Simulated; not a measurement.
# Br2F8Cs2, PBE with spin-orbit coupling: a self-consistent calculation at fixed positions

Program: an electronic-structure code (development build), plane waves with its own PAW datasets. The cell is a known structure type with other elements put in, at an estimated volume. It was generated, and needn't be a real material.

## Input

Lengths are in Å, energies in eV and positions fractional. Keys for the starting density, mixing and convergence are left out.

```yaml
crystal:
  lattice:
    - [0.0, 6.406899, 0.0]
    - [6.406899, 0.0, 0.0]
    - [3.203449, 3.203449, -5.795061]
  atoms:
    - { symbol: Br, position: [0.5, 0.0, 0.0] }
    - { symbol: Br, position: [0.0, 0.5, 0.0] }
    - { symbol: F, position: [0.7652, 0.2652, 0.7676] }
    - { symbol: F, position: [0.2652, 0.4672, 0.7676] }
    - { symbol: F, position: [0.4672, 0.9672, 0.7676] }
    - { symbol: F, position: [0.9672, 0.7652, 0.7676] }
    - { symbol: F, position: [0.7348, 0.5328, 0.2324] }
    - { symbol: F, position: [0.2348, 0.7348, 0.2324] }
    - { symbol: F, position: [0.0328, 0.2348, 0.2324] }
    - { symbol: F, position: [0.5328, 0.0328, 0.2324] }
    - { symbol: Cs, position: [0.0, 0.0, 0.0] }
    - { symbol: Cs, position: [0.5, 0.5, 0.0] }
kpoints:
  mp_grid: { grid: [3, 3, 3], shift: [0.0, 0.0, 0.5] }
magnetization:
  noncollinear: true
  spin_orbit: true
scf:
  occupations: { method: gaussian, width: 0.1519 }
hamiltonian:
  pseudopotentials: { kind: paw_fr }
  xc: pbe
basis:
  ecutwfc: 420
```

## Result

- Free energy: -23378.5598 eV per cell, -1948.2133 eV per atom (its zero depends on the PAW datasets)
- Energy extrapolated to zero smearing: -23378.5598 eV per cell
- Valence electrons: 88
- k-points at the start of the run: 6
- Spin: spinor wavefunctions, with every site's spin moment under 0.01 μB

Electrons near each atom are the smooth valence density's integral over a sphere (radii in Å: Br 1.40, F 0.96, Cs 1.40). The spheres may overlap, only waves up to 11 Å⁻¹ are summed, and the values aren't ionic charges.

| Atom | Electrons |
|---|---|
| Br 1 | 6.71 |
| Br 2 | 6.71 |
| F 3 | 6.67 |
| F 4 | 6.67 |
| F 5 | 6.67 |
| F 6 | 6.67 |
| F 7 | 6.67 |
| F 8 | 6.67 |
| F 9 | 6.67 |
| F 10 | 6.67 |
| Cs 11 | 6.81 |
| Cs 12 | 6.81 |

Long-wave Fourier components of the smooth valence density, as the integral over the cell of the density times exp(-iG·r), in electrons:

| h k l | d, Å | Re | Im |
|---|---|---|---|
| 0 0 1 | 5.795 | 29.0 | 0.00 |
| 1 -1 0 | 4.530 | -15.7 | 0.00 |
| 1 1 1 | 4.530 | -15.7 | 0.00 |
| 1 1 2 | 3.569 | -0.29 | 0.00 |
| 1 -1 1 | 3.569 | -0.29 | 0.00 |
| 1 -1 -1 | 3.569 | -0.29 | 0.00 |
| 1 1 0 | 3.569 | -0.29 | 0.00 |
| 0 2 1 | 3.203 | -0.90 | 0.00 |
| 2 0 1 | 3.203 | -0.90 | 0.00 |
| 0 0 2 | 2.897 | -30.8 | 0.00 |
| 0 2 0 | 2.804 | 8.15 | 0.00 |
| 0 2 2 | 2.804 | 8.15 | 0.00 |
| 2 0 0 | 2.804 | 8.15 | 0.00 |
| 2 0 2 | 2.804 | 8.15 | 0.00 |

This state isn't known to be the ground state.
